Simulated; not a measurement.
# CePd3B, r2SCAN: a self-consistent calculation at fixed positions

Program: an electronic-structure code (development build), plane waves with its own PAW datasets. The cell is a slab in vacuum. It was generated, and needn't be a real material.

## Input

Lengths are in Å, energies in eV and positions fractional. Keys for the starting density, mixing and convergence are left out.

```yaml
crystal:
  lattice:
    - [4.070481, 0.0, 0.0]
    - [-0.00086, 4.073812, 0.0]
    - [0.0, 0.0, 19.13536071]
  atoms:
    - { symbol: Ce, position: [0.963409, 0.994542, 0.54807661] }
    - { symbol: Pd, position: [0.988082, 0.512267, 0.44642194] }
    - { symbol: Pd, position: [0.497079, 0.99635, 0.44480005] }
    - { symbol: Pd, position: [0.508493, 0.474922, 0.5557962] }
    - { symbol: B, position: [0.476782, 0.488081, 0.4442038] }
kpoints:
  mp_grid: { grid: [5, 5, 1], shift: [0.0, 0.5, 0.0] }
magnetization:
  spin_polarized: false
scf:
  occupations: { method: cold, width: 0.0286 }
  lower_state_search: standard
hamiltonian:
  pseudopotentials: { kind: paw }
  xc: r2scan
efield:
  axis: 3
  dipole_correction: true
  amplitude: -0.024
basis:
  ecutwfc: 500
```

## Result

- Free energy: -27702.9851 eV per cell, -5540.5970 eV per atom (its zero depends on the PAW datasets)
- Energy extrapolated to zero smearing: -27702.9846 eV per cell
- Valence electrons: 69
- k-points at the start of the run: 13
- Spin: not polarised

Electrons near each atom are the smooth valence density's integral over a sphere (radii in Å: Ce 1.40, Pd 1.40, B 1.15). The spheres may overlap, only waves up to 11 Å⁻¹ are summed, and the values aren't ionic charges.

| Atom | Electrons |
|---|---|
| Ce 1 | 9.48 |
| Pd 2 | 17.67 |
| Pd 3 | 17.66 |
| Pd 4 | 17.55 |
| B 5 | 3.29 |

Long-wave Fourier components of the smooth valence density, as its integral over the cell times exp(-iG·r), in electrons:

| h k l | d, Å | Re | Im |
|---|---|---|---|
| 0 0 1 | 19.135 | -64.1 | -3.37 |
| 0 0 2 | 9.568 | 50.7 | 6.31 |
| 0 0 3 | 6.378 | -31.9 | -8.39 |
| 0 0 4 | 4.784 | 11.9 | 9.29 |
| 0 1 0 | 4.074 | -9.10 | -0.74 |
| 1 0 0 | 4.071 | -9.48 | 2.82 |
| 0 1 1 | 3.985 | 9.51 | -1.69 |
| 0 1 -1 | 3.985 | 7.31 | 3.04 |
| 1 0 1 | 3.981 | 8.14 | -4.82 |
| 1 0 -1 | 3.981 | 9.21 | -0.47 |
| 0 0 5 | 3.827 | 5.97 | -8.94 |
| 0 1 2 | 3.748 | -8.53 | 3.80 |
| 0 1 -2 | 3.748 | -4.50 | -4.81 |
| 1 0 2 | 3.746 | -5.50 | 6.18 |

This state isn't known to be the ground state.
